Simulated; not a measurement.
# H4Ga5Ba3, a composed functional: a self-consistent calculation at fixed positions

Program: an electronic-structure code (development build), plane waves with its own PAW datasets. The system is an isolated atom, molecule or cluster in a periodic box.

## Input

Lengths are in Å, energies in eV and positions fractional. Keys for the starting density, mixing and convergence are left out.

```yaml
crystal:
  lattice:
    - [11.996712, 0.0, 0.0]
    - [0.0, 12.807008, 0.0]
    - [0.0, 0.0, 12.072469]
  atoms:
    - { symbol: H, position: [0.474989995, 0.488315384, 0.292176778] }
    - { symbol: Ga, position: [0.467501323, 0.72458086, 0.385412903] }
    - { symbol: H, position: [0.335681365, 0.372076148, 0.62185436] }
    - { symbol: Ga, position: [0.335280051, 0.610997811, 0.707823222] }
    - { symbol: H, position: [0.700342401, 0.394036959, 0.566308172] }
    - { symbol: Ga, position: [0.507026121, 0.27541914, 0.433266083] }
    - { symbol: H, position: [0.507952582, 0.5135259, 0.528361537] }
    - { symbol: Ba, position: [0.294021836, 0.494589978, 0.432767175] }
    - { symbol: Ga, position: [0.497380415, 0.634439998, 0.574892716] }
    - { symbol: Ga, position: [0.705978164, 0.634782928, 0.654777777] }
    - { symbol: Ba, position: [0.673461178, 0.506514, 0.382029659] }
    - { symbol: Ba, position: [0.535478696, 0.399953221, 0.706616776] }
kpoints:
  mp_grid: { grid: [1, 1, 1], shift: [0.0, 0.0, 0.0] }
magnetization:
  spin_polarized: false
scf:
  occupations: { method: gaussian, width: 0.0564 }
  lower_state_search: "off"
hamiltonian:
  pseudopotentials: { kind: paw }
  xc: { exchange: slater, correlation: pbe }
basis:
  ecutwfc: 420
```

## Result

- Free energy: -35556.9249 eV per cell, -2963.0771 eV per atom (its zero depends on the PAW datasets)
- Energy extrapolated to zero smearing: -35556.8836 eV per cell
- Valence electrons: 99
- k-points at the start of the run: 1
- Spin: not polarised

Electrons near each atom are the smooth valence density's integral over a sphere (radii in Å: H 0.66, Ga 1.40, Ba 1.40). The spheres may overlap, only waves up to 11 Å⁻¹ are summed, and the values aren't ionic charges.

| Atom | Electrons |
|---|---|
| H 1 | 0.52 |
| Ga 2 | 11.65 |
| H 3 | 0.52 |
| Ga 4 | 11.67 |
| H 5 | 0.52 |
| Ga 6 | 11.53 |
| H 7 | 0.61 |
| Ba 8 | 7.32 |
| Ga 9 | 12.20 |
| Ga 10 | 11.61 |
| Ba 11 | 7.34 |
| Ba 12 | 7.35 |

Long-wave Fourier components of the smooth valence density, as its integral over the cell times exp(-iG·r), in electrons:

| h k l | d, Å | Re | Im |
|---|---|---|---|
| 0 1 0 | 12.807 | -59.8 | 20.7 |
| 0 0 1 | 12.072 | -63.5 | 14.4 |
| 1 0 0 | 11.997 | -66.4 | 0.26 |
| 0 1 1 | 8.785 | 25.1 | -26.4 |
| 0 1 -1 | 8.785 | 47.1 | 4.29 |
| 1 1 0 | 8.755 | 36.6 | -10.6 |
| 1 -1 0 | 8.755 | 33.5 | 10.3 |
| 1 0 1 | 8.510 | 43.4 | -6.51 |
| 1 0 -1 | 8.510 | 45.1 | 3.67 |
| 1 1 1 | 7.088 | -19.1 | 16.1 |
| 1 1 -1 | 7.088 | -21.5 | -0.75 |
| 1 -1 1 | 7.088 | -25.7 | 5.64 |
| 1 -1 -1 | 7.088 | -17.9 | -17.3 |
| 0 2 0 | 6.404 | -3.88 | -26.2 |

This state isn't known to be the ground state.
